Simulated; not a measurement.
# AlCa3Br3, PBE: a self-consistent calculation at fixed positions

Program: an electronic-structure code (development build), plane waves with its own PAW datasets. The cell is a known structure type with other elements put in, then strained and with its atoms displaced. It was generated, and needn't be a real material.

## Input

Lengths are in Å, energies in eV and positions fractional. Keys for the starting density, mixing and convergence are left out.

```yaml
crystal:
  lattice:
    - [5.627582, 0.019192, 0.018086]
    - [0.019192, 5.632789, 0.005154]
    - [0.018086, 0.005154, 5.605871]
  atoms:
    - { symbol: Al, position: [0.993181, 0.985336, 0.974281] }
    - { symbol: Ca, position: [0.495091, 5.8e-05, 0.99176] }
    - { symbol: Ca, position: [0.99062, 0.501266, 0.99264] }
    - { symbol: Ca, position: [0.020414, 0.007489, 0.493227] }
    - { symbol: Br, position: [0.005073, 0.482572, 0.489275] }
    - { symbol: Br, position: [0.494055, 0.995707, 0.491941] }
    - { symbol: Br, position: [0.503714, 0.494085, 0.981469] }
kpoints:
  mp_grid: { grid: [3, 3, 3], shift: [0.0, 0.5, 0.0] }
magnetization:
  spin_polarized: false
scf:
  occupations: { method: fermi_dirac }
  lower_state_search: "off"
hamiltonian:
  pseudopotentials: { kind: paw }
  xc: pbe
basis:
  ecutwfc: 420
```

## Result

- Free energy: -14344.4265 eV per cell, -2049.2038 eV per atom (its zero depends on the PAW datasets)
- Energy extrapolated to zero smearing: -14344.3415 eV per cell
- Valence electrons: 54
- k-points at the start of the run: 14
- Spin: not polarised

Electrons near each atom are the smooth valence density's integral over a sphere (radii in Å: Al 1.40, Ca 1.40, Br 1.40). The spheres may overlap, only waves up to 11 Å⁻¹ are summed, and the values aren't ionic charges.

| Atom | Electrons |
|---|---|
| Al 1 | 2.24 |
| Ca 2 | 8.64 |
| Ca 3 | 8.64 |
| Ca 4 | 8.67 |
| Br 5 | 6.20 |
| Br 6 | 6.20 |
| Br 7 | 6.19 |

Long-wave Fourier components of the smooth valence density, as its integral over the cell times exp(-iG·r), in electrons:

| h k l | d, Å | Re | Im |
|---|---|---|---|
| 0 1 0 | 5.633 | 4.72 | -0.79 |
| 1 0 0 | 5.627 | 4.60 | -0.98 |
| 0 0 1 | 5.606 | 4.61 | 0.78 |
| 1 1 0 | 3.995 | -9.83 | -2.17 |
| 1 0 1 | 3.984 | -9.77 | 0.86 |
| 0 1 1 | 3.977 | -9.78 | 0.24 |
| 0 1 -1 | 3.970 | -9.68 | 1.16 |
| 1 -1 0 | 3.968 | -9.68 | -1.02 |
| 1 0 -1 | 3.959 | -9.56 | 2.21 |
| 1 1 1 | 3.262 | -7.36 | 1.26 |
| 1 1 -1 | 3.244 | -7.23 | 1.15 |
| 1 -1 1 | 3.244 | -7.32 | -0.73 |
| 1 -1 -1 | 3.233 | -7.48 | -0.82 |
| 0 2 0 | 2.816 | 24.0 | 0.39 |

This state isn't known to be the ground state.
